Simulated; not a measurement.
# Li2GeTeO6, r2SCAN: a self-consistent calculation at fixed positions

Program: an electronic-structure code (development build), plane waves with its own PAW datasets. The cell matches entry 7710433 of the Crystallography Open Database, at 1.042 times its volume per atom.

## Input

Lengths are in Å, energies in eV and positions fractional. Keys for the starting density, mixing and convergence are left out.

```yaml
crystal:
  lattice:
    - [2.532545, 4.386493, 0.0]
    - [-2.532545, 4.386493, 0.0]
    - [0.0, -2.924329, 4.844409]
  atoms:
    - { symbol: Li, position: [0.30167, 0.30167, 0.90501] }
    - { symbol: Li, position: [0.03233, 0.03233, 0.09699] }
    - { symbol: Ge, position: [0.50701, 0.50701, 0.52103] }
    - { symbol: Te, position: [0.82695, 0.82695, 0.48085] }
    - { symbol: O, position: [0.873, 0.617, 0.725] }
    - { symbol: O, position: [0.235, 0.873, 0.725] }
    - { symbol: O, position: [0.617, 0.235, 0.725] }
    - { symbol: O, position: [0.103, 0.455, 0.275] }
    - { symbol: O, position: [0.717, 0.103, 0.275] }
    - { symbol: O, position: [0.455, 0.717, 0.275] }
kpoints:
  mp_grid: { grid: [4, 4, 4], shift: [0.0, 0.0, 0.0] }
magnetization:
  spin_polarized: false
scf:
  occupations: { method: fermi_dirac }
  lower_state_search: "off"
hamiltonian:
  pseudopotentials: { kind: paw }
  xc: r2scan
basis:
  ecutwfc: 500
```

## Result

- Free energy: -15121.2140 eV per cell, -1512.1214 eV per atom (its zero depends on the PAW datasets)
- Energy extrapolated to zero smearing: -15121.2140 eV per cell
- Valence electrons: 72
- k-points at the start of the run: 14
- Spin: not polarised

Electrons near each atom are the smooth valence density's integral over a sphere (radii in Å: Li 1.40, Ge 1.40, Te 1.40, O 0.95). The spheres may overlap, only waves up to 11 Å⁻¹ are summed, and the values aren't ionic charges.

| Atom | Electrons |
|---|---|
| Li 1 | 2.93 |
| Li 2 | 3.00 |
| Ge 3 | 14.14 |
| Te 4 | 15.16 |
| O 5 | 5.78 |
| O 6 | 5.78 |
| O 7 | 5.78 |
| O 8 | 5.79 |
| O 9 | 5.79 |
| O 10 | 5.79 |

Long-wave Fourier components of the smooth valence density, as its integral over the cell times exp(-iG·r), in electrons:

| h k l | d, Å | Re | Im |
|---|---|---|---|
| 0 0 1 | 4.844 | -24.9 | 0.05 |
| 0 1 0 | 4.199 | -5.89 | 10.6 |
| 1 0 0 | 4.199 | -5.89 | 10.6 |
| 1 1 -1 | 4.199 | -5.89 | -10.6 |
| 1 1 0 | 3.755 | 6.36 | 10.7 |
| 0 1 -1 | 3.755 | 6.36 | -10.7 |
| 1 0 -1 | 3.755 | 6.36 | -10.7 |
| 0 1 1 | 2.798 | 6.59 | -11.2 |
| 1 0 1 | 2.798 | 6.59 | -11.2 |
| 1 1 -2 | 2.798 | 6.59 | 11.2 |
| 1 2 -1 | 2.533 | 8.46 | 0.09 |
| 1 -1 0 | 2.533 | 8.46 | 0.09 |
| 2 1 -1 | 2.533 | 8.46 | -0.09 |
| 1 1 1 | 2.423 | -3.21 | -3.90 |

This state isn't known to be the ground state.
